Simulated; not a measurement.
# CdF2, r2SCAN: a self-consistent calculation at fixed positions

Program: an electronic-structure code (development build), plane waves with its own PAW datasets. The cell is disordered. It was generated, and needn't be a real material.

## Input

Lengths are in Å, energies in eV and positions fractional. Keys for the starting density, mixing and convergence are left out.

```yaml
crystal:
  lattice:
    - [3.745826, -0.219167, -0.687752]
    - [0.271326, 3.547037, -0.359052]
    - [-0.259093, 0.704128, 3.298232]
  atoms:
    - { symbol: Cd, position: [0.238917, 0.688307, 0.130862] }
    - { symbol: F, position: [0.851242, 0.388899, 0.541908] }
    - { symbol: F, position: [0.626592, 0.987715, 0.719817] }
kpoints:
  mp_grid: { grid: [5, 5, 6], shift: [0.5, 0.5, 0.5] }
magnetization:
  spin_polarized: false
scf:
  occupations: { method: fermi_dirac, width: 0.1185 }
  lower_state_search: "off"
hamiltonian:
  pseudopotentials: { kind: paw }
  xc: r2scan
basis:
  ecutwfc: 500
```

## Result

- Free energy: -9886.2365 eV per cell, -3295.4122 eV per atom (its zero depends on the PAW datasets)
- Energy extrapolated to zero smearing: -9886.2318 eV per cell
- Valence electrons: 34
- k-points at the start of the run: 75
- Spin: not polarised

Electrons near each atom are the smooth valence density's integral over a sphere (radii in Å: Cd 1.40, F 0.96). The spheres may overlap, only waves up to 11 Å⁻¹ are summed, and the values aren't ionic charges.

| Atom | Electrons |
|---|---|
| Cd 1 | 18.29 |
| F 2 | 6.66 |
| F 3 | 6.66 |

Long-wave Fourier components of the smooth valence density, as its integral over the cell times exp(-iG·r), in electrons:

| h k l | d, Å | Re | Im |
|---|---|---|---|
| 1 0 0 | 3.673 | 0.40 | -5.78 |
| 0 1 0 | 3.549 | -4.23 | 10.4 |
| 0 0 1 | 3.241 | 2.95 | -3.18 |
| 1 0 -1 | 2.837 | 12.5 | -10.1 |
| 1 1 0 | 2.640 | 7.40 | 3.64 |
| 0 1 1 | 2.545 | 8.21 | 17.7 |
| 1 -1 0 | 2.473 | -18.9 | 6.22 |
| 1 -1 -1 | 2.274 | -1.61 | -0.89 |
| 0 1 -1 | 2.266 | -7.93 | 3.00 |
| 1 1 -1 | 2.162 | 4.99 | 16.7 |
| 1 0 1 | 2.160 | -12.8 | -13.7 |
| 1 1 1 | 1.948 | 7.39 | -2.82 |
| 2 0 0 | 1.836 | -9.39 | -1.32 |
| 2 0 -1 | 1.821 | -6.35 | -9.11 |

This state isn't known to be the ground state.
